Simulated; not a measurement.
# Ba2Ti2O6, PBE +U: a self-consistent calculation at fixed positions

Program: an electronic-structure code (development build), plane waves with its own PAW datasets. The cell matches entry 9016638 of the Crystallography Open Database, at 0.970 times its volume per atom.

## Input

Lengths are in Å, energies in eV and positions fractional. Keys for the starting density, mixing and convergence are left out.

```yaml
crystal:
  lattice:
    - [-3.94718204, 2.80892973, 2.81635408]
    - [0.0, -2.80892973, 2.81635408]
    - [-3.94718204, -2.80892973, -2.81635408]
  atoms:
    - { symbol: Ba, position: [0.0, 0.0, 0.0] }
    - { symbol: Ba, position: [0.5, 0.0, 0.5] }
    - { symbol: Ti, position: [0.00845, 0.5169, 0.49155] }
    - { symbol: Ti, position: [0.50845, 0.5169, 0.99155] }
    - { symbol: O, position: [0.2005, 0.401, 0.7995] }
    - { symbol: O, position: [0.7005, 0.401, 0.2995] }
    - { symbol: O, position: [0.0023, 0.9926, 0.4977] }
    - { symbol: O, position: [0.5023, 0.9926, 0.9977] }
    - { symbol: O, position: [0.2463, 0.5046, 0.2537] }
    - { symbol: O, position: [0.7463, 0.5046, 0.7537] }
kpoints:
  mp_grid: { grid: [3, 5, 3], shift: [0.0, 0.0, 0.0] }
magnetization:
  spin_polarized: true
scf:
  occupations: { method: fermi_dirac }
hamiltonian:
  pseudopotentials: { kind: paw }
  xc: pbe
  hubbard:
    projectors: all-electron-ortho-atomic
    sites: [{ species: Ti, l: d, u_eff: 5.78 }]
basis:
  ecutwfc: 420
```

## Result

- Free energy: -20307.0232 eV per cell, -2030.7023 eV per atom (its zero depends on the PAW datasets)
- Energy extrapolated to zero smearing: -20307.0232 eV per cell
- Valence electrons: 80
- k-points at the start of the run: 16
- Spin: collinear, with every site's spin moment under 0.01 μB

Electrons near each atom are the smooth valence density's integral over a sphere (radii in Å: Ba 1.40, Ti 1.40, O 0.95). The spheres may overlap, only waves up to 11 Å⁻¹ are summed, and the values aren't ionic charges.

| Atom | Electrons |
|---|---|
| Ba 1 | 7.57 |
| Ba 2 | 7.57 |
| Ti 3 | 11.58 |
| Ti 4 | 11.58 |
| O 5 | 5.74 |
| O 6 | 5.74 |
| O 7 | 5.76 |
| O 8 | 5.76 |
| O 9 | 5.76 |
| O 10 | 5.76 |

Long-wave Fourier components of the smooth valence density, as its integral over the cell times exp(-iG·r), in electrons:

| h k l | d, Å | Re | Im |
|---|---|---|---|
| 0 1 0 | 3.978 | -14.8 | -3.43 |
| 1 0 -1 | 3.978 | -14.8 | -3.43 |
| 1 0 1 | 3.947 | -16.8 | 0.00 |
| 1 1 -1 | 2.816 | 4.63 | 5.13 |
| 1 -1 -1 | 2.809 | 10.8 | 0.00 |
| 0 0 2 | 2.802 | 12.3 | 7.17 |
| 1 1 1 | 2.802 | 12.3 | -7.17 |
| 1 -1 1 | 2.802 | 12.3 | 7.17 |
| 2 0 0 | 2.802 | 12.3 | -7.17 |
| 0 1 -2 | 2.293 | 9.47 | 9.62 |
| 2 1 0 | 2.293 | 9.47 | 9.62 |
| 0 1 2 | 2.289 | 14.0 | 0.00 |
| 2 -1 0 | 2.289 | 14.0 | 0.00 |
| 0 2 0 | 1.989 | 25.0 | 4.06 |

This state isn't known to be the ground state.
